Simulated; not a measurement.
# CaTiO3, a composed functional: a self-consistent calculation at fixed positions

Program: an electronic-structure code (development build), plane waves with its own PAW datasets. The cell is strained, with displaced atoms. It was generated, and needn't be a real material.

## Input

Lengths are in Å, energies in eV and positions fractional. Keys for the starting density, mixing and convergence are left out.

```yaml
crystal:
  lattice:
    - [3.925365, 0.002814, -1.9e-05]
    - [0.002814, 3.917559, -0.033276]
    - [-1.9e-05, -0.033276, 3.916309]
  atoms:
    - { symbol: Ca, position: [0.978324, 0.017984, 0.025959] }
    - { symbol: Ti, position: [0.49513, 0.510269, 0.491094] }
    - { symbol: O, position: [0.99954, 0.520096, 0.506569] }
    - { symbol: O, position: [0.480649, 0.012436, 0.512932] }
    - { symbol: O, position: [0.509147, 0.495245, 0.001858] }
kpoints:
  mp_grid: { grid: [5, 5, 5], shift: [0.0, 0.0, 0.0] }
magnetization:
  spin_polarized: false
scf:
  occupations: { method: fermi_dirac, width: 0.0143 }
  lower_state_search: "off"
hamiltonian:
  pseudopotentials: { kind: paw }
  xc:
    exchange: { pbe: { weight: 1.0, kappa: 1.181, mu: 0.2305 } }
    correlation: lda
basis:
  ecutwfc: 420
```

## Result

- Free energy: -6113.2685 eV per cell, -1222.6537 eV per atom (its zero depends on the PAW datasets)
- Energy extrapolated to zero smearing: -6113.2685 eV per cell
- Valence electrons: 40
- k-points at the start of the run: 63
- Spin: not polarised

Electrons near each atom are the smooth valence density's integral over a sphere (radii in Å: Ca 1.40, Ti 1.40, O 0.95). The spheres may overlap, only waves up to 11 Å⁻¹ are summed, and the values aren't ionic charges.

| Atom | Electrons |
|---|---|
| Ca 1 | 8.32 |
| Ti 2 | 11.95 |
| O 3 | 5.77 |
| O 4 | 5.77 |
| O 5 | 5.77 |

Long-wave Fourier components of the smooth valence density, as the integral over the cell of the density times exp(-iG·r), in electrons:

| h k l | d, Å | Re | Im |
|---|---|---|---|
| 1 0 0 | 3.925 | -7.00 | 0.35 |
| 0 1 0 | 3.917 | -6.98 | -0.12 |
| 0 0 1 | 3.916 | -7.04 | -1.02 |
| 0 1 -1 | 2.793 | 7.60 | -1.13 |
| 1 1 0 | 2.775 | 7.65 | 0.12 |
| 1 0 1 | 2.772 | 7.60 | 1.10 |
| 1 0 -1 | 2.772 | 7.30 | 2.26 |
| 1 -1 0 | 2.771 | 7.53 | 0.13 |
| 0 1 1 | 2.746 | 7.35 | -1.58 |
| 1 1 -1 | 2.277 | 9.47 | 1.40 |
| 1 -1 1 | 2.275 | 9.53 | -0.10 |
| 1 1 1 | 2.251 | 9.32 | -1.58 |
| 1 -1 -1 | 2.249 | 8.85 | 2.81 |
| 2 0 0 | 1.963 | 16.9 | 1.61 |

This state isn't known to be the ground state.
